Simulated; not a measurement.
# H4P2O8Cs2, r2SCAN: a self-consistent calculation at fixed positions

Program: an electronic-structure code (development build), plane waves with its own PAW datasets. The cell is a slab in vacuum. It was generated, and needn't be a real material.

## Input

Lengths are in Å, energies in eV and positions fractional. Keys for the starting density, mixing and convergence are left out.

```yaml
crystal:
  lattice:
    - [6.411969, 0.0, 0.0]
    - [0.085004, -7.973917, 0.0]
    - [0.0, 0.0, 15.636894]
  atoms:
    - { symbol: H, position: [0.754066, 0.206788, 0.228647] }
    - { symbol: H, position: [0.253034, 0.571576, 0.118724] }
    - { symbol: P, position: [0.76435, 0.21884, 0.032712] }
    - { symbol: P, position: [0.264404, 0.750175, 0.016147] }
    - { symbol: H, position: [0.501781, 0.982914, 0.025023] }
    - { symbol: H, position: [0.001452, 0.985604, 0.026335] }
    - { symbol: O, position: [0.760133, 0.240697, 0.127432] }
    - { symbol: O, position: [0.263545, 0.534475, 0.221795] }
    - { symbol: O, position: [0.760354, 0.206388, 0.291828] }
    - { symbol: O, position: [0.257399, 0.57181, 0.058737] }
    - { symbol: Cs, position: [0.253246, 0.147662, 0.183782] }
    - { symbol: Cs, position: [0.753406, 0.629619, 0.164937] }
    - { symbol: O, position: [0.949988, 0.936693, 0.295456] }
    - { symbol: O, position: [0.445138, 0.842762, 0.055846] }
    - { symbol: O, position: [0.548094, 0.133567, 0.005933] }
    - { symbol: O, position: [0.049696, 0.837718, 0.04454] }
kpoints:
  mp_grid: { grid: [3, 3, 1], shift: [0.0, 0.0, 0.0] }
magnetization:
  spin_polarized: false
scf:
  occupations: { method: fermi_dirac }
  lower_state_search: "off"
hamiltonian:
  pseudopotentials: { kind: paw }
  xc: r2scan
basis:
  ecutwfc: 500
```

## Result

- Free energy: -17492.3688 eV per cell, -1093.2731 eV per atom (its zero depends on the PAW datasets)
- Energy extrapolated to zero smearing: -17492.1438 eV per cell
- Valence electrons: 80
- k-points at the start of the run: 5
- Spin: not polarised

Electrons near each atom are the smooth valence density's integral over a sphere (radii in Å: H 0.66, P 1.39, O 0.95, Cs 1.40). The spheres may overlap, only waves up to 11 Å⁻¹ are summed, and the values aren't ionic charges.

| Atom | Electrons |
|---|---|
| H 1 | 1.03 |
| H 2 | 1.13 |
| P 3 | 6.69 |
| P 4 | 7.94 |
| H 5 | 0.67 |
| H 6 | 0.56 |
| O 7 | 5.87 |
| O 8 | 5.31 |
| O 9 | 5.54 |
| O 10 | 6.05 |
| Cs 11 | 6.67 |
| Cs 12 | 6.68 |
| O 13 | 5.16 |
| O 14 | 5.94 |
| O 15 | 5.82 |
| O 16 | 5.81 |

Long-wave Fourier components of the smooth valence density, as its integral over the cell times exp(-iG·r), in electrons:

| h k l | d, Å | Re | Im |
|---|---|---|---|
| 0 0 1 | 15.637 | 44.4 | -46.3 |
| 0 1 0 | 7.974 | 7.76 | -0.67 |
| 0 0 2 | 7.818 | 3.92 | -28.7 |
| 0 1 1 | 7.104 | -0.86 | 3.85 |
| 0 1 -1 | 7.104 | 7.33 | 6.43 |
| 1 0 0 | 6.412 | 0.00 | -0.32 |
| 1 0 1 | 5.932 | -4.24 | -10.8 |
| 1 0 -1 | 5.932 | -9.78 | -1.27 |
| 0 1 2 | 5.583 | 8.74 | 15.1 |
| 0 1 -2 | 5.583 | 2.64 | 3.85 |
| 0 0 3 | 5.212 | 10.3 | -7.60 |
| 1 1 0 | 5.023 | 18.2 | 11.7 |
| 1 -1 0 | 4.971 | -14.5 | 2.39 |
| 1 0 2 | 4.958 | -14.1 | -2.41 |

This state isn't known to be the ground state.
